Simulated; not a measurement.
# FeF6Rb2K, r2SCAN: a self-consistent calculation at fixed positions

Program: an electronic-structure code (development build), plane waves with its own PAW datasets. The cell is a slab in vacuum. It was generated, and needn't be a real material.

## Input

Lengths are in Å, energies in eV and positions fractional. Keys for the starting density, mixing and convergence are left out.

```yaml
crystal:
  lattice:
    - [6.234776, 0.0, 0.0]
    - [2.99964, 5.5637, 0.0]
    - [0.0, 0.0, 13.854386]
  atoms:
    - { symbol: Fe, position: [0.207525, 0.196721, 0.230909] }
    - { symbol: F, position: [0.356041, 0.344532, 0.154889] }
    - { symbol: F, position: [0.056823, 0.476634, 0.311814] }
    - { symbol: F, position: [0.060519, 0.048531, 0.312314] }
    - { symbol: F, position: [0.34519, 0.916406, 0.150491] }
    - { symbol: F, position: [0.493721, 0.046982, 0.313242] }
    - { symbol: F, position: [0.918526, 0.341806, 0.155803] }
    - { symbol: Rb, position: [0.532318, 0.517722, 0.326811] }
    - { symbol: Rb, position: [0.876558, 0.862576, 0.139971] }
    - { symbol: K, position: [0.54434, 0.53507, 0.046927] }
kpoints:
  mp_grid: { grid: [4, 3, 1], shift: [0.5, 0.5, 0.0] }
magnetization:
  spin_polarized: true
scf:
  occupations: { method: fermi_dirac }
hamiltonian:
  pseudopotentials: { kind: paw }
  xc: r2scan
basis:
  ecutwfc: 500
```

## Result

- Free energy: -17452.1785 eV per cell, -1745.2179 eV per atom (its zero depends on the PAW datasets)
- Energy extrapolated to zero smearing: -17452.1785 eV per cell
- Valence electrons: 85
- k-points at the start of the run: 6
- Spin: collinear
- Total spin moment of the cell: about 5.0 μB

Electrons near each atom are the smooth valence density's integral over a sphere (radii in Å: Fe 1.40, F 0.96, Rb 1.40, K 1.40). The spheres may overlap, only waves up to 11 Å⁻¹ are summed, and the values aren't ionic charges. The spin moments are the program's own, from other spheres that don't overlap.

| Atom | Electrons | Spin moment, μB |
|---|---|---|
| Fe 1 | 16.13 | 3.98 |
| F 2 | 6.75 | 0.08 |
| F 3 | 6.72 | 0.13 |
| F 4 | 6.71 | 0.13 |
| F 5 | 6.75 | 0.07 |
| F 6 | 6.71 | 0.13 |
| F 7 | 6.75 | 0.08 |
| Rb 8 | 7.43 | 0.00 |
| Rb 9 | 7.43 | 0.00 |
| K 10 | 7.84 | 0.00 |

Long-wave Fourier components of the smooth valence density, as its integral over the cell times exp(-iG·r), in electrons:

| h k l | d, Å | Re | Im |
|---|---|---|---|
| 0 0 1 | 13.854 | 15.1 | -69.1 |
| 0 0 2 | 6.927 | -35.3 | -13.7 |
| 0 1 0 | 5.564 | -0.12 | -18.4 |
| 1 0 0 | 5.488 | -1.22 | -17.9 |
| 1 1 0 | 5.390 | -10.1 | -14.7 |
| 0 1 1 | 5.163 | -22.3 | -3.85 |
| 0 1 -1 | 5.163 | 15.3 | 4.52 |
| 1 0 1 | 5.102 | -22.0 | -3.14 |
| 1 0 -1 | 5.102 | 14.9 | 3.35 |
| 1 1 1 | 5.023 | -9.30 | 11.0 |
| 1 1 -1 | 5.023 | 14.7 | -16.4 |
| 0 0 3 | 4.618 | -0.49 | 7.38 |
| 0 1 2 | 4.338 | -11.7 | 17.5 |
| 0 1 -2 | 4.338 | -8.15 | 18.5 |

This state isn't known to be the ground state.
